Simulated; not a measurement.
# YNb6Sn6, r2SCAN: a self-consistent calculation at fixed positions

Program: an electronic-structure code (development build), plane waves with its own PAW datasets. The cell is a slab in vacuum. It was generated, and needn't be a real material.

## Input

Lengths are in Å, energies in eV and positions fractional. Keys for the starting density, mixing and convergence are left out.

```yaml
crystal:
  lattice:
    - [5.645446, 0.0, 0.0]
    - [2.558219, -10.914733, 0.0]
    - [0.0, 0.0, 11.643397]
  atoms:
    - { symbol: "Y", position: [0.805767, 0.378988, 0.189661] }
    - { symbol: Nb, position: [0.190854, 0.075579, 0.289979] }
    - { symbol: Nb, position: [0.703609, 0.084811, 0.281458] }
    - { symbol: Nb, position: [0.401966, 0.197278, 0.099986] }
    - { symbol: Nb, position: [0.189791, 0.579585, 0.288884] }
    - { symbol: Nb, position: [0.89317, 0.699398, 0.094497] }
    - { symbol: Nb, position: [0.412012, 0.688281, 0.100762] }
    - { symbol: Sn, position: [0.923228, 0.138625, 0.065148] }
    - { symbol: Sn, position: [0.65111, 0.642284, 0.311198] }
    - { symbol: Sn, position: [0.530429, 0.925156, 0.120356] }
    - { symbol: Sn, position: [0.056258, 0.847248, 0.25722] }
    - { symbol: Sn, position: [0.31696, 0.309723, 0.310882] }
    - { symbol: Sn, position: [0.266541, 0.468575, 0.062813] }
kpoints:
  mp_grid: { grid: [4, 2, 1], shift: [0.0, 0.5, 0.0] }
magnetization:
  spin_polarized: false
scf:
  occupations: { method: fermi_dirac }
  lower_state_search: "off"
hamiltonian:
  pseudopotentials: { kind: paw }
  xc: r2scan
basis:
  ecutwfc: 500
```

## Result

- Free energy: -67465.3297 eV per cell, -5189.6407 eV per atom (its zero depends on the PAW datasets)
- Energy extrapolated to zero smearing: -67465.1473 eV per cell
- Valence electrons: 173
- k-points at the start of the run: 4
- Spin: not polarised

Electrons near each atom are the smooth valence density's integral over a sphere (radii in Å: Y 1.40, Nb 1.40, Sn 1.40). The spheres may overlap, only waves up to 11 Å⁻¹ are summed, and the values aren't ionic charges.

| Atom | Electrons |
|---|---|
| Y 1 | 8.76 |
| Nb 2 | 11.27 |
| Nb 3 | 11.30 |
| Nb 4 | 11.23 |
| Nb 5 | 11.18 |
| Nb 6 | 11.29 |
| Nb 7 | 11.32 |
| Sn 8 | 12.31 |
| Sn 9 | 12.32 |
| Sn 10 | 12.32 |
| Sn 11 | 12.35 |
| Sn 12 | 12.41 |
| Sn 13 | 12.36 |

Long-wave Fourier components of the smooth valence density, as its integral over the cell times exp(-iG·r), in electrons:

| h k l | d, Å | Re | Im |
|---|---|---|---|
| 0 0 1 | 11.643 | 49.3 | -125 |
| 0 1 0 | 10.915 | 0.53 | 0.45 |
| 0 1 1 | 7.963 | 2.76 | -2.13 |
| 0 1 -1 | 7.963 | -1.62 | 3.66 |
| 0 0 2 | 5.822 | -36.6 | -33.7 |
| 1 0 0 | 5.497 | -4.66 | -15.7 |
| 0 2 0 | 5.457 | -6.32 | -28.0 |
| 1 1 0 | 5.432 | -5.88 | 15.7 |
| 0 1 2 | 5.137 | -1.42 | -6.97 |
| 0 1 -2 | 5.137 | -10.4 | 0.59 |
| 1 0 1 | 4.971 | -13.9 | 0.69 |
| 1 0 -1 | 4.971 | 7.01 | -4.29 |
| 0 2 1 | 4.941 | -22.8 | -2.28 |
| 0 2 -1 | 4.941 | 12.3 | -9.27 |

This state isn't known to be the ground state.
